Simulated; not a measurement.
# SrGa4, a composed functional: a self-consistent calculation at fixed positions

Program: an electronic-structure code (development build), plane waves with its own PAW datasets. The cell is strained, with displaced atoms. It was generated, and needn't be a real material.

## Input

Lengths are in Å, energies in eV and positions fractional. Keys for the starting density, mixing and convergence are left out.

```yaml
crystal:
  lattice:
    - [0.009331, 4.536623, -0.024708]
    - [4.58423, 0.009331, -0.004425]
    - [2.302138, 2.302888, -5.539259]
  atoms:
    - { symbol: Sr, position: [0.067174, 0.037314, 0.000274] }
    - { symbol: Ga, position: [0.411668, 0.388759, 0.243829] }
    - { symbol: Ga, position: [0.609491, 0.582905, 0.748342] }
    - { symbol: Ga, position: [0.762603, 0.187467, 0.540915] }
    - { symbol: Ga, position: [0.280377, 0.767244, 0.459074] }
kpoints:
  mp_grid: { grid: [4, 4, 3], shift: [0.0, 0.0, 0.5] }
magnetization:
  spin_polarized: false
scf:
  occupations: { method: fermi_dirac }
  lower_state_search: "off"
hamiltonian:
  pseudopotentials: { kind: paw }
  xc: { exchange: r2scan, correlation: pbesol }
basis:
  ecutwfc: 500
```

## Result

- Free energy: -18745.2805 eV per cell, -3749.0561 eV per atom (its zero depends on the PAW datasets)
- Energy extrapolated to zero smearing: -18745.2543 eV per cell
- Valence electrons: 62
- k-points at the start of the run: 26
- Spin: not polarised

Electrons near each atom are the smooth valence density's integral over a sphere (radii in Å: Sr 1.40, Ga 1.40). The spheres may overlap, only waves up to 11 Å⁻¹ are summed, and the values aren't ionic charges.

| Atom | Electrons |
|---|---|
| Sr 1 | 8.01 |
| Ga 2 | 12.01 |
| Ga 3 | 12.06 |
| Ga 4 | 11.97 |
| Ga 5 | 11.98 |

Long-wave Fourier components of the smooth valence density, as its integral over the cell times exp(-iG·r), in electrons:

| h k l | d, Å | Re | Im |
|---|---|---|---|
| 0 0 1 | 5.524 | -14.4 | -0.01 |
| 0 1 1 | 4.237 | -6.10 | -2.91 |
| 0 1 0 | 4.231 | -6.05 | -2.31 |
| 1 0 1 | 4.213 | -11.1 | -1.54 |
| 1 0 0 | 4.181 | -12.7 | -1.29 |
| 1 1 1 | 3.231 | 2.86 | -2.34 |
| 1 -1 0 | 3.218 | 5.63 | 1.24 |
| 1 0 2 | 2.875 | 25.9 | -3.11 |
| 0 1 2 | 2.874 | 13.8 | 0.28 |
| 0 1 -1 | 2.869 | 5.66 | -1.59 |
| 1 0 -1 | 2.844 | 19.3 | -3.39 |
| 1 1 2 | 2.800 | 15.1 | -2.83 |
| 1 -1 1 | 2.788 | 19.7 | -5.13 |
| 1 1 0 | 2.778 | 25.7 | -2.26 |

This state isn't known to be the ground state.
